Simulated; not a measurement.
# SrTiO3, PBE0: a self-consistent calculation at fixed positions

Program: an electronic-structure code (development build), plane waves with its own PAW datasets. The cell is a known structure type with other elements put in, then strained and with its atoms displaced. It was generated, and needn't be a real material.

## Input

Lengths are in Å, energies in eV and positions fractional. Keys for the starting density, mixing and convergence are left out.

```yaml
crystal:
  lattice:
    - [3.947966, 0.093356, -0.048856]
    - [0.093356, 3.603527, 0.011554]
    - [-0.049078, 0.011607, 3.85857]
  atoms:
    - { symbol: Sr, position: [0.009022, 0.972933, 0.041622] }
    - { symbol: Ti, position: [0.485979, 0.512519, 0.493846], spin: 1.0 }
    - { symbol: O, position: [0.541086, 0.49672, 0.028976] }
    - { symbol: O, position: [0.496391, 0.986933, 0.53985] }
    - { symbol: O, position: [0.001045, 0.507636, 0.495337] }
kpoints:
  mp_grid: { grid: [3, 3, 3], shift: [0, 0, 0] }
magnetization:
  spin_polarized: true
scf:
  occupations: { method: fermi_dirac }
hamiltonian:
  pseudopotentials: { kind: paw }
  xc: pbe0
basis:
  ecutwfc: 420
```

## Result

The hybrid ran on the mesh above. Its free energy and density were then corrected to a 5×5×5 mesh, by adding the change that a PBE run showed between the two meshes.

- Free energy: -7755.6562 eV per cell, -1551.1312 eV per atom (its zero depends on the PAW datasets)
- Valence electrons: 40
- k-points at the start of the run: 14
- Spin: collinear, with every site's spin moment under 0.01 μB

Electrons near each atom are the smooth valence density's integral over a sphere (radii in Å: Sr 1.40, Ti 1.40, O 0.95). The spheres may overlap, only waves up to 11 Å⁻¹ are summed, and the values aren't ionic charges.

| Atom | Electrons |
|---|---|
| Sr 1 | 8.15 |
| Ti 2 | 12.80 |
| O 3 | 5.84 |
| O 4 | 5.93 |
| O 5 | 5.82 |

Long-wave Fourier components of the smooth valence density, as its integral over the cell times exp(-iG·r), in electrons:

| h k l | d, Å | Re | Im |
|---|---|---|---|
| 1 0 0 | 3.943 | -7.40 | 0.07 |
| 0 0 1 | 3.858 | -7.70 | -1.72 |
| 0 1 0 | 3.600 | -7.53 | 2.17 |
| 1 0 -1 | 2.793 | 6.36 | 2.86 |
| 1 1 0 | 2.727 | 6.30 | -0.70 |
| 1 0 1 | 2.723 | 6.46 | 0.35 |
| 0 1 1 | 2.642 | 6.26 | 0.68 |
| 0 1 -1 | 2.623 | 6.02 | -1.67 |
| 1 -1 0 | 2.595 | 5.69 | -0.84 |
| 1 1 -1 | 2.240 | 7.76 | 2.00 |
| 1 1 1 | 2.214 | 7.70 | -2.73 |
| 1 -1 -1 | 2.175 | 7.80 | -0.22 |
| 1 -1 1 | 2.132 | 6.84 | -4.61 |
| 2 0 0 | 1.972 | 15.5 | -0.84 |

This state isn't known to be the ground state. A hybrid can settle in a wrong state on a partly filled d or f shell, so these values are doubtful.
